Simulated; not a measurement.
# Mg5Ir2, LDA +U with spin-orbit coupling: a self-consistent calculation at fixed positions

Program: an electronic-structure code (development build), plane waves with its own PAW datasets. The cell is a crystal's, with a point defect. It was generated, and needn't be a real material.

## Input

Lengths are in Å, energies in eV and positions fractional. Keys for the starting density, mixing and convergence are left out.

```yaml
crystal:
  lattice:
    - [4.754991, -0.06047, 0.09303]
    - [-2.429864, 4.033728, 0.034053]
    - [0.168288, 0.168292, 8.348382]
  atoms:
    - { symbol: Mg, position: [0.284018, 0.635853, 0.587601] }
    - { symbol: Mg, position: [0.683341, 0.33286, 0.076245] }
    - { symbol: Mg, position: [0.315342, 0.642042, 0.927018] }
    - { symbol: Mg, position: [0.690542, 0.318107, 0.422426] }
    - { symbol: Mg, position: [0.970329, 0.976709, 0.248681] }
    - { symbol: Ir, position: [0.323714, 0.655353, 0.246143], spin: 1, spin_axis: [0.02015, 0.02015, 0.99959] }
    - { symbol: Ir, position: [0.640237, 0.277571, 0.745672], spin: 1, spin_axis: [0.02015, 0.02015, 0.99959] }
kpoints:
  mp_grid: { grid: [5, 5, 2], shift: [0.0, 0.5, 0.5] }
magnetization:
  noncollinear: true
  spin_orbit: true
scf:
  occupations: { method: fermi_dirac }
hamiltonian:
  pseudopotentials: { kind: paw_fr }
  xc: lda
  hubbard:
    projectors: all-electron-ortho-atomic
    sites: [{ species: Ir, l: d, u_eff: 2.38 }]
basis:
  ecutwfc: 420
```

## Result

- Free energy: -32892.7400 eV per cell, -4698.9629 eV per atom (its zero depends on the PAW datasets)
- Energy extrapolated to zero smearing: -32892.6918 eV per cell
- Valence electrons: 84
- k-points at the start of the run: 50
- Spin: spinor wavefunctions, with every site's spin moment under 0.01 μB

Electrons near each atom are the smooth valence density's integral over a sphere (radii in Å: Mg 1.40, Ir 1.40). The spheres may overlap, only waves up to 11 Å⁻¹ are summed, and the values aren't ionic charges.

| Atom | Electrons |
|---|---|
| Mg 1 | 8.90 |
| Mg 2 | 8.97 |
| Mg 3 | 8.94 |
| Mg 4 | 8.99 |
| Mg 5 | 9.08 |
| Ir 6 | 15.97 |
| Ir 7 | 15.79 |

Eigenvalues of the Hubbard occupation matrices (spin and orbital together):

- Ir 6 5d: 0.86 0.86 0.87 0.87 0.87 0.87 0.92 0.92 0.93 0.93
- Ir 7 5d: 0.82 0.83 0.85 0.85 0.87 0.87 0.93 0.93 0.94 0.94

Long-wave Fourier components of the smooth valence density, as its integral over the cell times exp(-iG·r), in electrons:

| h k l | d, Å | Re | Im |
|---|---|---|---|
| 0 0 1 | 8.338 | 0.48 | -9.01 |
| 0 0 2 | 4.169 | -16.2 | -2.21 |
| 1 -1 0 | 4.134 | -25.5 | 3.11 |
| 1 0 0 | 4.037 | -16.8 | -0.46 |
| 0 1 0 | 4.000 | -18.8 | -2.73 |
| 1 -1 1 | 3.725 | 9.72 | -8.23 |
| 1 0 1 | 3.715 | -6.41 | -9.78 |
| 1 -1 -1 | 3.683 | -6.48 | 9.66 |
| 0 1 1 | 3.666 | 9.99 | -3.17 |
| 1 0 -1 | 3.558 | 2.97 | 8.55 |
| 0 1 -1 | 3.550 | -10.9 | 5.69 |
| 1 0 2 | 2.984 | -2.92 | -0.03 |
| 1 -1 2 | 2.956 | -5.25 | -0.15 |
| 0 1 2 | 2.947 | -7.67 | 0.47 |

This state isn't known to be the ground state.
